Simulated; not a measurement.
# NiBi4, a composed functional: a self-consistent calculation at fixed positions

Program: an electronic-structure code (development build), plane waves with its own PAW datasets. The cell is a crystal's, with a point defect. It was generated, and needn't be a real material.

## Input

Lengths are in Å, energies in eV and positions fractional. Keys for the starting density, mixing and convergence are left out.

```yaml
crystal:
  lattice:
    - [-0.035831, 4.033822, -0.024347]
    - [6.503306, -2.073686, 0.015157]
    - [1.061673, 0.023286, -5.668933]
  atoms:
    - { symbol: Ni, position: [0.72372, 0.495322, 0.321137] }
    - { symbol: Bi, position: [0.429762, 0.847533, 0.292803] }
    - { symbol: Bi, position: [0.550489, 0.161535, 0.678875] }
    - { symbol: Bi, position: [0.199807, 0.285048, 0.155578] }
    - { symbol: Bi, position: [0.932372, 0.691459, 0.822614] }
kpoints:
  mp_grid: { grid: [3, 2, 2], shift: [0, 0, 0] }
magnetization:
  spin_polarized: false
scf:
  occupations: { method: fermi_dirac }
hamiltonian:
  pseudopotentials: { kind: paw }
  xc:
    exchange: hjs_pbesol
    correlation: pbesol
    exx: { coeff: 0.262, omega: 0.164 }
basis:
  ecutwfc: 420
```

## Result

The hybrid ran on the mesh above. Its free energy and density were then corrected to a 5×3×3 mesh, by adding the change that a PBEsol run showed between the two meshes.

- Free energy: -54961.9260 eV per cell, -10992.3852 eV per atom (its zero depends on the PAW datasets)
- Valence electrons: 78
- k-points at the start of the run: 8
- Spin: not polarised

Electrons near each atom are the smooth valence density's integral over a sphere (radii in Å: Ni 1.38, Bi 1.40). The spheres may overlap, only waves up to 11 Å⁻¹ are summed, and the values aren't ionic charges.

| Atom | Electrons |
|---|---|
| Ni 1 | 17.54 |
| Bi 2 | 12.70 |
| Bi 3 | 12.72 |
| Bi 4 | 12.78 |
| Bi 5 | 12.65 |

Long-wave Fourier components of the smooth valence density, as its integral over the cell times exp(-iG·r), in electrons:

| h k l | d, Å | Re | Im |
|---|---|---|---|
| 0 1 0 | 6.374 | -10.2 | -1.45 |
| 0 0 1 | 5.669 | -3.49 | -14.8 |
| 0 1 1 | 4.685 | -1.94 | 12.3 |
| 0 1 -1 | 3.896 | 1.35 | -11.2 |
| 1 -1 0 | 3.867 | -5.02 | -21.2 |
| 1 0 0 | 3.824 | -8.71 | 8.46 |
| 1 0 1 | 3.272 | 8.39 | -2.14 |
| 1 -1 -1 | 3.263 | 0.73 | 12.2 |
| 0 2 0 | 3.187 | -6.15 | -0.76 |
| 1 -1 1 | 3.131 | 14.9 | -0.03 |
| 1 0 -1 | 3.077 | 13.5 | -15.6 |
| 0 2 1 | 3.026 | 11.6 | -12.0 |
| 1 -2 0 | 2.954 | -13.7 | 21.5 |
| 1 1 0 | 2.897 | -13.3 | -8.71 |

This state isn't known to be the ground state.
